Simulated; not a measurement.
# ClLuO4Bi2, PBE: a self-consistent calculation at fixed positions

Program: an electronic-structure code (development build), plane waves with its own PAW datasets. The cell is strained, with displaced atoms. It was generated, and needn't be a real material.

## Input

Lengths are in Å, energies in eV and positions fractional. Keys for the starting density, mixing and convergence are left out.

```yaml
crystal:
  lattice:
    - [3.906692, 0.060618, -0.119226]
    - [0.060618, 4.002485, -0.018237]
    - [-0.276174, -0.042243, 9.05736]
  atoms:
    - { symbol: Cl, position: [0.01173, 0.990151, 0.495895] }
    - { symbol: Lu, position: [0.983329, 0.017027, 0.993165] }
    - { symbol: O, position: [0.526403, 0.98958, 0.855942] }
    - { symbol: O, position: [0.988957, 0.511549, 0.845845] }
    - { symbol: O, position: [0.497885, 0.004403, 0.139232] }
    - { symbol: O, position: [0.988347, 0.497128, 0.144295] }
    - { symbol: Bi, position: [0.474568, 0.501969, 0.723526] }
    - { symbol: Bi, position: [0.482279, 0.506114, 0.285775] }
kpoints:
  mp_grid: { grid: [5, 5, 2], shift: [0.5, 0.0, 0.0] }
magnetization:
  spin_polarized: false
scf:
  occupations: { method: fermi_dirac, width: 0.0245 }
  lower_state_search: "off"
hamiltonian:
  pseudopotentials: { kind: paw }
  xc: pbe
basis:
  ecutwfc: 420
```

## Result

- Free energy: -42880.0465 eV per cell, -5360.0058 eV per atom (its zero depends on the PAW datasets)
- Energy extrapolated to zero smearing: -42880.0465 eV per cell
- Valence electrons: 86
- k-points at the start of the run: 26
- Spin: not polarised

Electrons near each atom are the smooth valence density's integral over a sphere (radii in Å: Cl 1.28, Lu 1.40, O 0.95, Bi 1.40). The spheres may overlap, only waves up to 11 Å⁻¹ are summed, and the values aren't ionic charges.

| Atom | Electrons |
|---|---|
| Cl 1 | 6.17 |
| Lu 2 | 22.92 |
| O 3 | 5.68 |
| O 4 | 5.67 |
| O 5 | 5.61 |
| O 6 | 5.62 |
| Bi 7 | 12.65 |
| Bi 8 | 12.56 |

Long-wave Fourier components of the smooth valence density, as its integral over the cell times exp(-iG·r), in electrons:

| h k l | d, Å | Re | Im |
|---|---|---|---|
| 0 0 1 | 9.044 | 26.1 | 1.29 |
| 0 0 2 | 4.522 | 0.40 | 2.87 |
| 0 1 0 | 4.001 | 4.58 | -0.82 |
| 1 0 0 | 3.900 | 4.81 | 0.57 |
| 0 1 -1 | 3.670 | 19.0 | -2.64 |
| 1 0 -1 | 3.663 | 18.1 | 2.89 |
| 0 1 1 | 3.648 | 18.1 | -1.64 |
| 1 0 1 | 3.505 | 17.2 | 4.38 |
| 1 0 -2 | 3.046 | 35.4 | 2.37 |
| 0 0 3 | 3.015 | 5.64 | -0.01 |
| 0 1 -2 | 3.008 | 36.6 | -3.05 |
| 0 1 2 | 2.985 | 34.9 | -1.16 |
| 1 0 2 | 2.868 | 31.7 | 3.72 |
| 1 1 0 | 2.836 | 17.1 | 1.67 |

This state isn't known to be the ground state.
